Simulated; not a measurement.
# Cd2Se2, BLYP: a self-consistent calculation at fixed positions

Program: an electronic-structure code (development build), plane waves with its own PAW datasets. The cell is a known structure type with other elements put in, then strained and with its atoms displaced. It was generated, and needn't be a real material.

## Input

Lengths are in Å, energies in eV and positions fractional. Keys for the starting density, mixing and convergence are left out.

```yaml
crystal:
  lattice:
    - [1.891628, 3.285637, -0.062094]
    - [-1.83986, 3.255749, -0.029552]
    - [-0.0608, -0.098856, 6.900056]
  atoms:
    - { symbol: Cd, position: [0.011622, 0.066351, 0.992352] }
    - { symbol: Cd, position: [0.999159, 0.912629, 0.515878] }
    - { symbol: Se, position: [0.299582, 0.407184, 0.244186] }
    - { symbol: Se, position: [0.724474, 0.527307, 0.728789] }
kpoints:
  mp_grid: { grid: [6, 6, 3], shift: [0.5, 0.5, 0.0] }
magnetization:
  spin_polarized: false
scf:
  occupations: { method: fermi_dirac }
  lower_state_search: "off"
hamiltonian:
  pseudopotentials: { kind: paw }
  xc: blyp
basis:
  ecutwfc: 420
```

## Result

- Free energy: -27500.5923 eV per cell, -6875.1481 eV per atom (its zero depends on the PAW datasets)
- Energy extrapolated to zero smearing: -27500.5836 eV per cell
- Valence electrons: 72
- k-points at the start of the run: 54
- Spin: not polarised

Electrons near each atom are the smooth valence density's integral over a sphere (radii in Å: Cd 1.40, Se 1.40). The spheres may overlap, only waves up to 11 Å⁻¹ are summed, and the values aren't ionic charges.

| Atom | Electrons |
|---|---|
| Cd 1 | 18.84 |
| Cd 2 | 18.89 |
| Se 3 | 15.17 |
| Se 4 | 15.36 |

Long-wave Fourier components of the smooth valence density, as its integral over the cell times exp(-iG·r), in electrons:

| h k l | d, Å | Re | Im |
|---|---|---|---|
| 0 0 1 | 6.897 | -1.36 | 2.54 |
| 0 0 2 | 3.449 | 5.42 | -5.53 |
| 1 1 0 | 3.269 | 21.4 | 0.36 |
| 1 0 0 | 3.262 | 23.0 | -0.54 |
| 0 1 0 | 3.219 | 3.96 | -2.72 |
| 1 1 -1 | 2.987 | -20.5 | -16.0 |
| 1 0 -1 | 2.983 | 21.1 | -6.47 |
| 1 1 1 | 2.923 | 21.0 | -6.89 |
| 0 1 1 | 2.918 | -6.24 | -12.5 |
| 1 0 1 | 2.917 | -20.5 | 0.72 |
| 0 1 -1 | 2.916 | 10.1 | -12.8 |
| 1 1 -2 | 2.407 | 22.0 | 1.34 |
| 1 0 -2 | 2.405 | 24.7 | -0.25 |
| 0 1 2 | 2.354 | 37.2 | 6.71 |

This state isn't known to be the ground state.
